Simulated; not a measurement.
# Ge4Se4, a composed functional: a self-consistent calculation at fixed positions

Program: an electronic-structure code (development build), plane waves with its own PAW datasets. The cell is a known structure type with other elements put in, at an estimated volume, with no exact symmetry. It was generated, and needn't be a real material.

## Input

Lengths are in Å, energies in eV and positions fractional. Keys for the starting density, mixing and convergence are left out.

```yaml
crystal:
  lattice:
    - [10.77609941, -0.17750225, 0.15301632]
    - [-0.06200695, 3.73710865, -0.11249599]
    - [0.06299771, -0.13258452, 4.56812421]
  atoms:
    - { symbol: Ge, position: [0.376989, 0.248025, 0.176738] }
    - { symbol: Ge, position: [0.123193, 0.768194, 0.677865] }
    - { symbol: Ge, position: [0.867839, 0.263176, 0.318371] }
    - { symbol: Ge, position: [0.623514, 0.727936, 0.85121] }
    - { symbol: Se, position: [0.145205, 0.261805, 0.122557] }
    - { symbol: Se, position: [0.366034, 0.741677, 0.599329] }
    - { symbol: Se, position: [0.642828, 0.257208, 0.401412] }
    - { symbol: Se, position: [0.862368, 0.741533, 0.891666] }
kpoints:
  mp_grid: { grid: [2, 5, 4], shift: [0.0, 0.5, 0.0] }
magnetization:
  spin_polarized: false
scf:
  occupations: { method: fermi_dirac }
  lower_state_search: "off"
hamiltonian:
  pseudopotentials: { kind: paw }
  xc: { exchange: { rpw86: 0.73, b88: 0.27 }, correlation: pbe }
basis:
  ecutwfc: 420
```

## Result

- Free energy: -39269.7507 eV per cell, -4908.7188 eV per atom (its zero depends on the PAW datasets)
- Energy extrapolated to zero smearing: -39269.7278 eV per cell
- Valence electrons: 120
- k-points at the start of the run: 22
- Spin: not polarised

Electrons near each atom are the smooth valence density's integral over a sphere (radii in Å: Ge 1.40, Se 1.40). The spheres may overlap, only waves up to 11 Å⁻¹ are summed, and the values aren't ionic charges.

| Atom | Electrons |
|---|---|
| Ge 1 | 12.66 |
| Ge 2 | 12.55 |
| Ge 3 | 12.69 |
| Ge 4 | 12.57 |
| Se 5 | 15.01 |
| Se 6 | 15.02 |
| Se 7 | 15.06 |
| Se 8 | 15.01 |

Long-wave Fourier components of the smooth valence density, as its integral over the cell times exp(-iG·r), in electrons:

| h k l | d, Å | Re | Im |
|---|---|---|---|
| 1 0 0 | 10.769 | -0.99 | 0.64 |
| 2 0 0 | 5.384 | -10.6 | 0.52 |
| 0 0 1 | 4.561 | 0.37 | -2.05 |
| 1 0 1 | 4.240 | 10.3 | 1.54 |
| 1 0 -1 | 4.160 | 11.3 | 0.55 |
| 0 1 0 | 3.731 | -3.76 | -0.17 |
| 3 0 0 | 3.590 | -1.86 | -1.59 |
| 1 -1 0 | 3.561 | 0.85 | -2.74 |
| 2 0 1 | 3.527 | 7.40 | 2.02 |
| 1 1 0 | 3.491 | 1.10 | -1.87 |
| 2 0 -1 | 3.436 | -7.04 | -3.18 |
| 2 -1 0 | 3.113 | 5.26 | -3.60 |
| 2 1 0 | 3.022 | -3.92 | 2.90 |
| 0 1 -1 | 2.974 | 59.2 | 1.19 |

This state isn't known to be the ground state.
